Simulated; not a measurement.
# Ba2CuBrO2, PBE with spin-orbit coupling: a self-consistent calculation at fixed positions

Program: an electronic-structure code (development build), plane waves with its own PAW datasets. The cell is strained, with displaced atoms. It was generated, and needn't be a real material.

## Input

Lengths are in Å, energies in eV and positions fractional. Keys for the starting density, mixing and convergence are left out.

```yaml
crystal:
  lattice:
    - [4.284697, -0.093815, -0.022136]
    - [-2.223594, 3.780473, 0.020785]
    - [-2.220133, 1.317129, 9.456375]
  atoms:
    - { symbol: Ba, position: [0.740158, 0.274849, 0.237299] }
    - { symbol: Ba, position: [0.256027, 0.735924, 0.771462] }
    - { symbol: Cu, position: [0.508038, 0.498327, 0.504658] }
    - { symbol: Br, position: [0.950825, 0.961674, 0.999503] }
    - { symbol: O, position: [0.436713, 0.549003, 0.316279] }
    - { symbol: O, position: [0.551674, 0.427469, 0.680688] }
kpoints:
  mp_grid: { grid: [5, 5, 2], shift: [0.0, 0.0, 0.5] }
magnetization:
  noncollinear: true
  spin_orbit: true
scf:
  occupations: { method: cold, width: 0.0112 }
hamiltonian:
  pseudopotentials: { kind: paw_fr }
  xc: pbe
basis:
  ecutwfc: 420
```

## Result

- Free energy: -22459.5513 eV per cell, -3743.2585 eV per atom (its zero depends on the PAW datasets)
- Energy extrapolated to zero smearing: -22459.5513 eV per cell
- Valence electrons: 58
- k-points at the start of the run: 25
- Spin: spinor wavefunctions, with every site's spin moment under 0.01 μB

Electrons near each atom are the smooth valence density's integral over a sphere (radii in Å: Ba 1.40, Cu 1.40, Br 1.40, O 0.95). The spheres may overlap, only waves up to 11 Å⁻¹ are summed, and the values aren't ionic charges.

| Atom | Electrons |
|---|---|
| Ba 1 | 7.41 |
| Ba 2 | 7.40 |
| Cu 3 | 19.69 |
| Br 4 | 6.16 |
| O 5 | 5.67 |
| O 6 | 5.74 |

Long-wave Fourier components of the smooth valence density, as its integral over the cell times exp(-iG·r), in electrons:

| h k l | d, Å | Re | Im |
|---|---|---|---|
| 0 0 1 | 9.442 | -15.0 | 0.45 |
| 0 0 2 | 4.721 | 2.41 | -0.42 |
| 1 -1 -1 | 3.758 | -20.6 | 1.26 |
| 0 1 0 | 3.696 | -22.5 | 0.13 |
| 1 -1 0 | 3.647 | 17.8 | -1.38 |
| 1 0 0 | 3.613 | -21.9 | 1.63 |
| 0 1 1 | 3.612 | 17.4 | 1.83 |
| 1 0 -1 | 3.536 | 17.2 | 0.63 |
| 1 -1 -2 | 3.355 | 27.2 | 0.98 |
| 0 1 -1 | 3.294 | 26.7 | 1.39 |
| 1 0 1 | 3.233 | 26.4 | -0.25 |
| 0 0 3 | 3.147 | -5.10 | 1.81 |
| 1 -1 1 | 3.131 | -10.7 | 1.44 |
| 0 1 2 | 3.123 | -9.29 | 1.84 |

This state isn't known to be the ground state.
